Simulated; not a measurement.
# SrS, PBE: a self-consistent calculation at fixed positions

Program: an electronic-structure code (development build), plane waves with its own PAW datasets. The cell is a known structure type with other elements put in, then strained and with its atoms displaced. It was generated, and needn't be a real material.

## Input

Lengths are in Å, energies in eV and positions fractional. Keys for the starting density, mixing and convergence are left out.

```yaml
crystal:
  lattice:
    - [0.101153, 3.025366, 2.913917]
    - [3.020052, 0.079033, 2.936037]
    - [3.098471, 3.125905, 0.000614]
  atoms:
    - { symbol: Sr, position: [0.970923, 0.055707, 0.992855] }
    - { symbol: S, position: [0.487558, 0.50914, 0.530654] }
kpoints:
  mp_grid: { grid: [5, 5, 5], shift: [0.0, 0.5, 0.0] }
magnetization:
  spin_polarized: false
scf:
  occupations: { method: fermi_dirac }
  lower_state_search: "off"
hamiltonian:
  pseudopotentials: { kind: paw }
  xc: pbe
basis:
  ecutwfc: 420
```

## Result

- Free energy: -4450.5229 eV per cell, -2225.2615 eV per atom (its zero depends on the PAW datasets)
- Energy extrapolated to zero smearing: -4450.5229 eV per cell
- Valence electrons: 16
- k-points at the start of the run: 63
- Spin: not polarised

Electrons near each atom are the smooth valence density's integral over a sphere (radii in Å: Sr 1.40, S 1.32). The spheres may overlap, only waves up to 11 Å⁻¹ are summed, and the values aren't ionic charges.

| Atom | Electrons |
|---|---|
| Sr 1 | 8.06 |
| S 2 | 5.39 |

Long-wave Fourier components of the smooth valence density, as the integral over the cell of the density times exp(-iG·r), in electrons:

| h k l | d, Å | Re | Im |
|---|---|---|---|
| 1 1 1 | 3.517 | 2.04 | -0.08 |
| 0 0 1 | 3.516 | 2.09 | 0.92 |
| 0 1 0 | 3.400 | 1.71 | -1.65 |
| 1 0 0 | 3.366 | 1.95 | 0.71 |
| 1 0 1 | 3.032 | 7.36 | 0.73 |
| 0 1 1 | 3.005 | 7.10 | -2.08 |
| 1 1 0 | 2.925 | 7.03 | -0.68 |
| 1 1 2 | 2.201 | 3.95 | -0.64 |
| 0 1 -1 | 2.113 | 3.40 | -0.87 |
| 1 2 1 | 2.104 | 3.26 | -1.40 |
| 2 1 1 | 2.097 | 3.52 | 0.07 |
| 1 0 -1 | 2.087 | 3.43 | 0.61 |
| 1 -1 0 | 2.074 | 3.08 | 1.40 |
| 1 0 2 | 1.854 | 1.40 | 0.66 |

This state isn't known to be the ground state.
